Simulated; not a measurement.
# Co2F4, ωPBEh: a self-consistent calculation at fixed positions

Program: an electronic-structure code (development build), plane waves with its own PAW datasets. The cell is a known structure type with other elements put in, at an estimated volume. It was generated, and needn't be a real material.

## Input

Lengths are in Å, energies in eV and positions fractional. Keys for the starting density, mixing and convergence are left out.

```yaml
crystal:
  lattice:
    - [4.518701, 0.0, 0.0]
    - [0.0, 4.518701, 0.0]
    - [0.0, 0.0, 3.009842]
  atoms:
    - { symbol: Co, position: [0.0, 0.0, 0.0], spin: -3.0 }
    - { symbol: Co, position: [0.5, 0.5, 0.5], spin: 3.0 }
    - { symbol: F, position: [0.3024, 0.3024, 0.0], spin: 0.0 }
    - { symbol: F, position: [0.1976, 0.8024, 0.5], spin: 0.0 }
    - { symbol: F, position: [0.6976, 0.6976, 0.0], spin: 0.0 }
    - { symbol: F, position: [0.8024, 0.1976, 0.5], spin: 0.0 }
kpoints:
  mp_grid: { grid: [4, 4, 6], shift: [0, 0, 0] }
magnetization:
  spin_polarized: true
scf:
  occupations: { method: fermi_dirac, width: 0.0386 }
hamiltonian:
  pseudopotentials: { kind: paw }
  xc: wpbeh
basis:
  ecutwfc: 420
```

## Result

- Free energy: -13486.7363 eV per cell, -2247.7894 eV per atom (its zero depends on the PAW datasets)
- Energy extrapolated to zero smearing: -13486.7363 eV per cell
- Valence electrons: 62
- k-points at the start of the run: 28
- Spin: collinear
- Total spin moment of the cell: about 0.0 μB

Electrons near each atom are the smooth valence density's integral over a sphere (radii in Å: Co 1.39, F 0.96). The spheres may overlap, only waves up to 11 Å⁻¹ are summed, and the values aren't ionic charges. The spin moments are the program's own, from other spheres that don't overlap.

| Atom | Electrons | Spin moment, μB |
|---|---|---|
| Co 1 | 17.03 | -2.58 |
| Co 2 | 17.03 | 2.58 |
| F 3 | 6.83 | 0.03 |
| F 4 | 6.83 | -0.03 |
| F 5 | 6.83 | 0.03 |
| F 6 | 6.83 | -0.03 |

Long-wave Fourier components of the smooth valence density, as its integral over the cell times exp(-iG·r), in electrons:

| h k l | d, Å | Re | Im |
|---|---|---|---|
| 1 1 0 | 3.195 | 28.0 | 0.00 |
| 1 -1 0 | 3.195 | 28.0 | 0.00 |
| 0 1 1 | 2.505 | 16.2 | 0.00 |
| 0 1 -1 | 2.505 | 16.2 | 0.00 |
| 1 0 1 | 2.505 | 16.2 | 0.00 |
| 1 0 -1 | 2.505 | 16.2 | 0.00 |
| 0 2 0 | 2.259 | 6.90 | 0.00 |
| 2 0 0 | 2.259 | 6.90 | 0.00 |
| 1 1 1 | 2.191 | -15.7 | 0.00 |
| 1 1 -1 | 2.191 | -15.7 | 0.00 |
| 1 -1 1 | 2.191 | 15.7 | 0.00 |
| 1 -1 -1 | 2.191 | 15.7 | 0.00 |
| 1 2 0 | 2.021 | 9.42 | 0.00 |
| 1 -2 0 | 2.021 | -9.42 | 0.00 |

This state isn't known to be the ground state. A hybrid can settle in a wrong state on a partly filled d or f shell, so these values are doubtful.
